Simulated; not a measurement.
# Se4B2, r2SCAN: a self-consistent calculation at fixed positions

Program: an electronic-structure code (development build), plane waves with its own PAW datasets. The cell is a known structure type with other elements put in, then strained and with its atoms displaced. It was generated, and needn't be a real material.

## Input

Lengths are in Å, energies in eV and positions fractional. Keys for the starting density, mixing and convergence are left out.

```yaml
crystal:
  lattice:
    - [-0.000261, -0.006647, 5.556286]
    - [4.755844, -2.781554, 2.781249]
    - [4.745806, 2.763886, -2.781698]
  atoms:
    - { symbol: Se, position: [0.260667, 0.921945, 0.330993] }
    - { symbol: Se, position: [0.78305, 0.086017, 0.646652] }
    - { symbol: Se, position: [0.287527, 0.343806, 0.873305] }
    - { symbol: Se, position: [0.725003, 0.666277, 0.040453] }
    - { symbol: B, position: [0.286929, 0.999646, 0.985138] }
    - { symbol: B, position: [0.799303, 0.017608, 0.003148] }
kpoints:
  mp_grid: { grid: [5, 4, 4], shift: [0.5, 0.5, 0.5] }
magnetization:
  spin_polarized: false
scf:
  occupations: { method: fermi_dirac, width: 0.0778 }
  lower_state_search: "off"
hamiltonian:
  pseudopotentials: { kind: paw }
  xc: r2scan
basis:
  ecutwfc: 500
```

## Result

- Free energy: -22223.9423 eV per cell, -3703.9904 eV per atom (its zero depends on the PAW datasets)
- Energy extrapolated to zero smearing: -22223.8949 eV per cell
- Valence electrons: 70
- k-points at the start of the run: 40
- Spin: not polarised

Electrons near each atom are the smooth valence density's integral over a sphere (radii in Å: Se 1.40, B 1.15). The spheres may overlap, only waves up to 11 Å⁻¹ are summed, and the values aren't ionic charges.

| Atom | Electrons |
|---|---|
| Se 1 | 14.96 |
| Se 2 | 14.92 |
| Se 3 | 14.96 |
| Se 4 | 14.84 |
| B 5 | 2.57 |
| B 6 | 2.56 |

Long-wave Fourier components of the smooth valence density, as its integral over the cell times exp(-iG·r), in electrons:

| h k l | d, Å | Re | Im |
|---|---|---|---|
| 1 0 -1 | 4.797 | 3.98 | 1.03 |
| 1 1 0 | 4.796 | -4.51 | -1.13 |
| 0 1 0 | 4.793 | 13.3 | -0.38 |
| 0 0 1 | 4.777 | 11.9 | 5.33 |
| 0 1 1 | 4.751 | 1.64 | -0.32 |
| 1 1 -1 | 3.927 | 2.97 | 0.10 |
| 1 0 0 | 3.918 | -2.99 | -0.13 |
| 1 2 0 | 3.031 | 40.4 | -5.92 |
| 1 -1 -1 | 3.027 | 41.7 | -9.81 |
| 1 0 -2 | 3.023 | -37.1 | 17.0 |
| 1 1 1 | 3.019 | -42.0 | -2.28 |
| 2 1 -1 | 2.778 | 35.5 | -13.4 |
| 0 1 -1 | 2.769 | -33.1 | 6.89 |
| 0 2 1 | 2.754 | -5.71 | -3.45 |

This state isn't known to be the ground state.
